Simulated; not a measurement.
# Ru2Si2Ce, PBE: a self-consistent calculation at fixed positions

Program: an electronic-structure code (development build), plane waves with its own PAW datasets. The cell matches entry 1527725 of the Crystallography Open Database, at 0.979 times its volume per atom.

## Input

Lengths are in Å, energies in eV and positions fractional. Keys for the starting density, mixing and convergence are left out.

```yaml
crystal:
  lattice:
    - [0.0, 4.155035, 0.0]
    - [4.155035, 0.0, 0.0]
    - [2.077517, 2.077517, -4.861937]
  atoms:
    - { symbol: Ru, position: [0.75, 0.25, 0.5] }
    - { symbol: Ru, position: [0.25, 0.75, 0.5] }
    - { symbol: Si, position: [0.3684, 0.3684, 0.2632] }
    - { symbol: Si, position: [0.6316, 0.6316, 0.7368] }
    - { symbol: Ce, position: [0.0, 0.0, 0.0] }
kpoints:
  mp_grid: { grid: [5, 5, 4], shift: [0.5, 0.5, 0.5] }
magnetization:
  spin_polarized: false
scf:
  occupations: { method: fermi_dirac }
  lower_state_search: "off"
hamiltonian:
  pseudopotentials: { kind: paw }
  xc: pbe
basis:
  ecutwfc: 420
```

## Result

- Free energy: -19608.9741 eV per cell, -3921.7948 eV per atom (its zero depends on the PAW datasets)
- Energy extrapolated to zero smearing: -19608.8786 eV per cell
- Valence electrons: 52
- k-points at the start of the run: 30
- Spin: not polarised

Electrons near each atom are the smooth valence density's integral over a sphere (radii in Å: Ru 1.40, Si 1.40, Ce 1.40). The spheres may overlap, only waves up to 11 Å⁻¹ are summed, and the values aren't ionic charges.

| Atom | Electrons |
|---|---|
| Ru 1 | 15.50 |
| Ru 2 | 15.50 |
| Si 3 | 3.99 |
| Si 4 | 3.99 |
| Ce 5 | 9.33 |

Long-wave Fourier components of the smooth valence density, as its integral over the cell times exp(-iG·r), in electrons:

| h k l | d, Å | Re | Im |
|---|---|---|---|
| 0 0 1 | 4.862 | -18.6 | 0.00 |
| 0 1 0 | 3.821 | 3.92 | 0.00 |
| 0 1 1 | 3.821 | 3.92 | 0.00 |
| 1 0 0 | 3.821 | 3.92 | 0.00 |
| 1 0 1 | 3.821 | 3.92 | 0.00 |
| 1 1 1 | 2.938 | -12.6 | 0.00 |
| 1 -1 0 | 2.938 | -12.6 | 0.00 |
| 0 1 2 | 2.556 | 4.27 | 0.00 |
| 0 1 -1 | 2.556 | 4.27 | 0.00 |
| 1 0 2 | 2.556 | 4.27 | 0.00 |
| 1 0 -1 | 2.556 | 4.27 | 0.00 |
| 1 -1 1 | 2.515 | 19.0 | 0.00 |
| 1 -1 -1 | 2.515 | 19.0 | 0.00 |
| 1 1 0 | 2.515 | 19.0 | 0.00 |

This state isn't known to be the ground state.
